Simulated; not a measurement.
# Y2Ba2Fe4O10, r2SCAN: a self-consistent calculation at fixed positions

Program: an electronic-structure code (development build), plane waves with its own PAW datasets. The cell is strained, with displaced atoms. It was generated, and needn't be a real material.

## Input

Lengths are in Å, energies in eV and positions fractional. Keys for the starting density, mixing and convergence are left out.

```yaml
crystal:
  lattice:
    - [3.684536, -0.009834, -0.056239]
    - [-0.019594, 8.232711, 0.118806]
    - [-0.108252, 0.11477, 7.517782]
  atoms:
    - { symbol: "Y", position: [0.99515, 0.998198, 0.502739] }
    - { symbol: "Y", position: [0.010796, 0.49904, 0.499323] }
    - { symbol: Ba, position: [0.985949, 0.999423, 0.992229] }
    - { symbol: Ba, position: [0.003069, 0.49769, 0.997912] }
    - { symbol: Fe, position: [0.518891, 0.252376, 0.254185] }
    - { symbol: Fe, position: [0.510806, 0.745803, 0.265125] }
    - { symbol: Fe, position: [0.506615, 0.246423, 0.735195] }
    - { symbol: Fe, position: [0.504325, 0.746045, 0.732317] }
    - { symbol: O, position: [0.505411, 0.248373, 0.99795] }
    - { symbol: O, position: [0.50221, 0.756407, 0.995408] }
    - { symbol: O, position: [0.51416, 0.000355, 0.306922] }
    - { symbol: O, position: [0.488902, 0.501443, 0.319339] }
    - { symbol: O, position: [0.50697, 0.998067, 0.688863] }
    - { symbol: O, position: [0.489778, 0.504744, 0.683321] }
    - { symbol: O, position: [0.002005, 0.256711, 0.316243] }
    - { symbol: O, position: [0.018323, 0.751381, 0.30998] }
    - { symbol: O, position: [0.005958, 0.247567, 0.688847] }
    - { symbol: O, position: [0.998294, 0.752538, 0.683752] }
kpoints:
  mp_grid: { grid: [5, 3, 3], shift: [0.5, 0.0, 0.0] }
magnetization:
  spin_polarized: false
scf:
  occupations: { method: methfessel_paxton, width: 0.068 }
  lower_state_search: "off"
hamiltonian:
  pseudopotentials: { kind: paw }
  xc: r2scan
basis:
  ecutwfc: 500
```

## Result

- Free energy: -43289.6450 eV per cell, -2404.9803 eV per atom (its zero depends on the PAW datasets)
- Energy extrapolated to zero smearing: -43289.6435 eV per cell
- Valence electrons: 166
- k-points at the start of the run: 23
- Spin: not polarised

Electrons near each atom are the smooth valence density's integral over a sphere (radii in Å: Y 1.40, Ba 1.40, Fe 1.40, O 0.95). The spheres may overlap, only waves up to 11 Å⁻¹ are summed, and the values aren't ionic charges.

| Atom | Electrons |
|---|---|
| Y 1 | 8.90 |
| Y 2 | 8.96 |
| Ba 3 | 7.39 |
| Ba 4 | 7.37 |
| Fe 5 | 16.25 |
| Fe 6 | 16.24 |
| Fe 7 | 16.25 |
| Fe 8 | 16.32 |
| O 9 | 5.70 |
| O 10 | 5.67 |
| O 11 | 5.69 |
| O 12 | 5.72 |
| O 13 | 5.72 |
| O 14 | 5.72 |
| O 15 | 5.74 |
| O 16 | 5.74 |
| O 17 | 5.75 |
| O 18 | 5.75 |

Long-wave Fourier components of the smooth valence density, as the integral over the cell of the density times exp(-iG·r), in electrons:

| h k l | d, Å | Re | Im |
|---|---|---|---|
| 0 1 0 | 8.230 | -0.35 | 0.26 |
| 0 0 1 | 7.513 | -13.8 | 0.75 |
| 0 1 1 | 5.632 | 0.81 | -0.19 |
| 0 1 -1 | 5.469 | 1.11 | -2.62 |
| 0 2 0 | 4.115 | -37.6 | -0.55 |
| 0 0 2 | 3.756 | -45.2 | -1.34 |
| 1 0 0 | 3.683 | -37.8 | 2.74 |
| 0 2 1 | 3.655 | -8.24 | 0.53 |
| 0 2 -1 | 3.565 | -11.0 | 0.14 |
| 0 1 2 | 3.456 | -0.81 | -0.43 |
| 0 1 -2 | 3.380 | 0.74 | 0.61 |
| 1 -1 0 | 3.368 | -0.88 | 2.65 |
| 1 1 0 | 3.357 | 1.41 | 1.93 |
| 1 0 -1 | 3.347 | -10.5 | 0.75 |

This state isn't known to be the ground state. Spin polarisation was switched off, and a magnetic state may lie much lower.
